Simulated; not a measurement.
# Cd4I8, r2SCAN: a self-consistent calculation at fixed positions

Program: an electronic-structure code (development build), plane waves with its own PAW datasets. The cell is strained, with displaced atoms. It was generated, and needn't be a real material.

## Input

Lengths are in Å, energies in eV and positions fractional. Keys for the starting density, mixing and convergence are left out.

```yaml
crystal:
  lattice:
    - [6.146865, 3.601521, 0.01813]
    - [-4.095342, 7.198595, -0.017819]
    - [0.02185, -0.004011, 6.711226]
  atoms:
    - { symbol: Cd, position: [0.00166, 0.008753, 0.998089] }
    - { symbol: Cd, position: [0.99641, 0.500812, 0.019299] }
    - { symbol: Cd, position: [0.488413, 0.750114, 0.996491] }
    - { symbol: Cd, position: [0.496809, 0.249066, 0.007912] }
    - { symbol: I, position: [0.162121, 0.24708, 0.248135] }
    - { symbol: I, position: [0.173864, 0.752312, 0.264765] }
    - { symbol: I, position: [0.684749, 0.008444, 0.238033] }
    - { symbol: I, position: [0.637573, 0.48985, 0.276918] }
    - { symbol: I, position: [0.340253, 0.511466, 0.75685] }
    - { symbol: I, position: [0.310314, 0.008442, 0.739903] }
    - { symbol: I, position: [0.843894, 0.259515, 0.745488] }
    - { symbol: I, position: [0.832965, 0.752052, 0.748007] }
kpoints:
  mp_grid: { grid: [3, 2, 3], shift: [0.0, 0.0, 0.0] }
magnetization:
  spin_polarized: false
scf:
  occupations: { method: fermi_dirac }
  lower_state_search: "off"
hamiltonian:
  pseudopotentials: { kind: paw }
  xc: r2scan
basis:
  ecutwfc: 500
```

## Result

- Free energy: -93304.6798 eV per cell, -7775.3900 eV per atom (its zero depends on the PAW datasets)
- Energy extrapolated to zero smearing: -93304.6798 eV per cell
- Valence electrons: 216
- k-points at the start of the run: 10
- Spin: not polarised

Electrons near each atom are the smooth valence density's integral over a sphere (radii in Å: Cd 1.40, I 1.40). The spheres may overlap, only waves up to 11 Å⁻¹ are summed, and the values aren't ionic charges.

| Atom | Electrons |
|---|---|
| Cd 1 | 18.70 |
| Cd 2 | 18.58 |
| Cd 3 | 18.62 |
| Cd 4 | 18.63 |
| I 5 | 15.17 |
| I 6 | 15.14 |
| I 7 | 15.16 |
| I 8 | 15.13 |
| I 9 | 15.16 |
| I 10 | 15.15 |
| I 11 | 15.14 |
| I 12 | 15.13 |

Long-wave Fourier components of the smooth valence density, as the integral over the cell of the density times exp(-iG·r), in electrons:

| h k l | d, Å | Re | Im |
|---|---|---|---|
| 0 1 0 | 8.281 | -0.12 | -2.44 |
| 1 0 0 | 7.124 | 1.34 | -3.52 |
| 0 0 1 | 6.711 | 68.8 | -2.17 |
| 1 1 0 | 5.435 | 8.10 | -2.47 |
| 1 -1 0 | 5.367 | 3.20 | 1.39 |
| 0 1 -1 | 5.225 | 5.32 | -2.93 |
| 0 1 1 | 5.203 | -1.02 | -0.88 |
| 1 0 1 | 4.897 | 0.31 | 0.07 |
| 1 0 -1 | 4.872 | 0.17 | -2.78 |
| 1 1 1 | 4.226 | 3.73 | 0.50 |
| 1 1 -1 | 4.221 | -7.01 | 3.21 |
| 1 -1 1 | 4.205 | 0.51 | 7.15 |
| 1 -1 -1 | 4.178 | -1.82 | 2.06 |
| 0 2 0 | 4.141 | -0.37 | -3.22 |

This state isn't known to be the ground state.
